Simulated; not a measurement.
# Ir4Pr2, PBE: a self-consistent calculation at fixed positions

Program: an electronic-structure code (development build), plane waves with its own PAW datasets. The cell is a known structure type with other elements put in, at an estimated volume. It was generated, and needn't be a real material.

## Input

Lengths are in Å, energies in eV and positions fractional. Keys for the starting density, mixing and convergence are left out.

```yaml
crystal:
  lattice:
    - [3.07226246, 3.07226246, 6.14452493]
    - [6.14452493, 3.07226246, 3.07226246]
    - [3.07226246, 6.14452493, 3.07226246]
  atoms:
    - { symbol: Ir, position: [0.125, 0.125, 0.125] }
    - { symbol: Ir, position: [0.625, 0.625, 0.625] }
    - { symbol: Ir, position: [0.375, 0.375, 0.375] }
    - { symbol: Ir, position: [0.875, 0.875, 0.875] }
    - { symbol: Pr, position: [0.0, 0.0, 0.0] }
    - { symbol: Pr, position: [0.5, 0.5, 0.5] }
kpoints:
  mp_grid: { grid: [5, 5, 5], shift: [0.0, 0.0, 0.0] }
magnetization:
  spin_polarized: true
scf:
  occupations: { method: fermi_dirac }
hamiltonian:
  pseudopotentials: { kind: paw }
  xc: pbe
basis:
  ecutwfc: 420
```

## Result

- Free energy: -61608.5551 eV per cell, -10268.0925 eV per atom (its zero depends on the PAW datasets)
- Energy extrapolated to zero smearing: -61608.3680 eV per cell
- Valence electrons: 94
- k-points at the start of the run: 19
- Spin: collinear
- Total spin moment of the cell: about 1.9 μB

Electrons near each atom are the smooth valence density's integral over a sphere (radii in Å: Ir 1.40, Pr 1.40). The spheres may overlap, only waves up to 11 Å⁻¹ are summed, and the values aren't ionic charges. The spin moments are the program's own, from other spheres that don't overlap.

| Atom | Electrons | Spin moment, μB |
|---|---|---|
| Ir 1 | 16.09 | -0.10 |
| Ir 2 | 16.09 | -0.10 |
| Ir 3 | 16.09 | -0.10 |
| Ir 4 | 16.09 | -0.10 |
| Pr 5 | 11.17 | 1.08 |
| Pr 6 | 11.17 | 1.08 |

Long-wave Fourier components of the smooth valence density, as the integral over the cell of the density times exp(-iG·r), in electrons:

| h k l | d, Å | Re | Im |
|---|---|---|---|
| 0 1 1 | 3.547 | 13.9 | 0.00 |
| 1 0 1 | 3.547 | 13.9 | 0.00 |
| 1 1 0 | 3.547 | 13.9 | 0.00 |
| 2 2 2 | 3.547 | 13.9 | 0.00 |
| 1 2 1 | 3.072 | -29.1 | 0.00 |
| 1 1 2 | 3.072 | -29.1 | 0.00 |
| 2 1 1 | 3.072 | -29.1 | 0.00 |
| 0 1 -1 | 2.172 | 32.2 | 0.00 |
| 1 -1 0 | 2.172 | 32.2 | 0.00 |
| 1 0 -1 | 2.172 | 32.2 | 0.00 |
| 2 3 3 | 2.172 | 32.2 | 0.00 |
| 3 2 3 | 2.172 | 32.2 | 0.00 |
| 3 3 2 | 2.172 | 32.2 | 0.00 |
| 0 2 0 | 1.853 | 3.31 | 0.00 |

This state isn't known to be the ground state. An open f shell has many self-consistent states, and a run often ends in a higher one.
